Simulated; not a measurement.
# NaN, r2SCAN: a self-consistent calculation at fixed positions

Program: an electronic-structure code (development build), plane waves with its own PAW datasets. The system is an isolated atom, molecule or cluster in a periodic box.

## Input

Lengths are in Å, energies in eV and positions fractional. Keys for the starting density, mixing and convergence are left out.

```yaml
crystal:
  lattice:
    - [11.849027, 0.0, 0.0]
    - [0.0, 11.849027, 0.0]
    - [0.0, 0.0, 11.849027]
  atoms:
    - { symbol: Na, position: [0.5, 0.5, 0.360669084], spin: 1.0 }
    - { symbol: "N", position: [0.5, 0.5, 0.639330916], spin: -1.0 }
kpoints:
  mp_grid: { grid: [1, 1, 1], shift: [0.0, 0.0, 0.0] }
magnetization:
  spin_polarized: true
scf:
  occupations: { method: fermi_dirac }
hamiltonian:
  pseudopotentials: { kind: paw }
  xc: r2scan
basis:
  ecutwfc: 500
```

## Result

- Free energy: -1868.1029 eV per cell, -934.0514 eV per atom (its zero depends on the PAW datasets)
- Energy extrapolated to zero smearing: -1868.1002 eV per cell
- Valence electrons: 14
- k-points at the start of the run: 1
- Spin: collinear
- Total spin moment of the cell: about -2.0 μB

Electrons near each atom are the smooth valence density's integral over a sphere (radii in Å: Na 1.40, N 1.02). The spheres may overlap, only waves up to 11 Å⁻¹ are summed, and the values aren't ionic charges. The spin moments are the program's own, from other spheres that don't overlap.

| Atom | Electrons | Spin moment, μB |
|---|---|---|
| Na 1 | 8.12 | 0.17 |
| N 2 | 4.14 | -2.48 |

Long-wave Fourier components of the smooth valence density, as its integral over the cell times exp(-iG·r), in electrons:

| h k l | d, Å | Re | Im |
|---|---|---|---|
| 0 0 1 | 11.849 | -8.74 | -2.54 |
| 0 1 0 | 11.849 | -13.6 | 0.00 |
| 1 0 0 | 11.849 | -13.6 | 0.00 |
| 0 1 1 | 8.379 | 8.50 | 2.52 |
| 0 1 -1 | 8.379 | 8.50 | -2.52 |
| 1 0 1 | 8.379 | 8.50 | 2.52 |
| 1 0 -1 | 8.379 | 8.50 | -2.52 |
| 1 1 0 | 8.379 | 13.2 | 0.00 |
| 1 -1 0 | 8.379 | 13.2 | 0.00 |
| 1 1 1 | 6.841 | -8.28 | -2.51 |
| 1 1 -1 | 6.841 | -8.28 | 2.51 |
| 1 -1 1 | 6.841 | -8.28 | -2.51 |
| 1 -1 -1 | 6.841 | -8.28 | 2.51 |
| 0 0 2 | 5.925 | -2.12 | 3.26 |

This state isn't known to be the ground state.
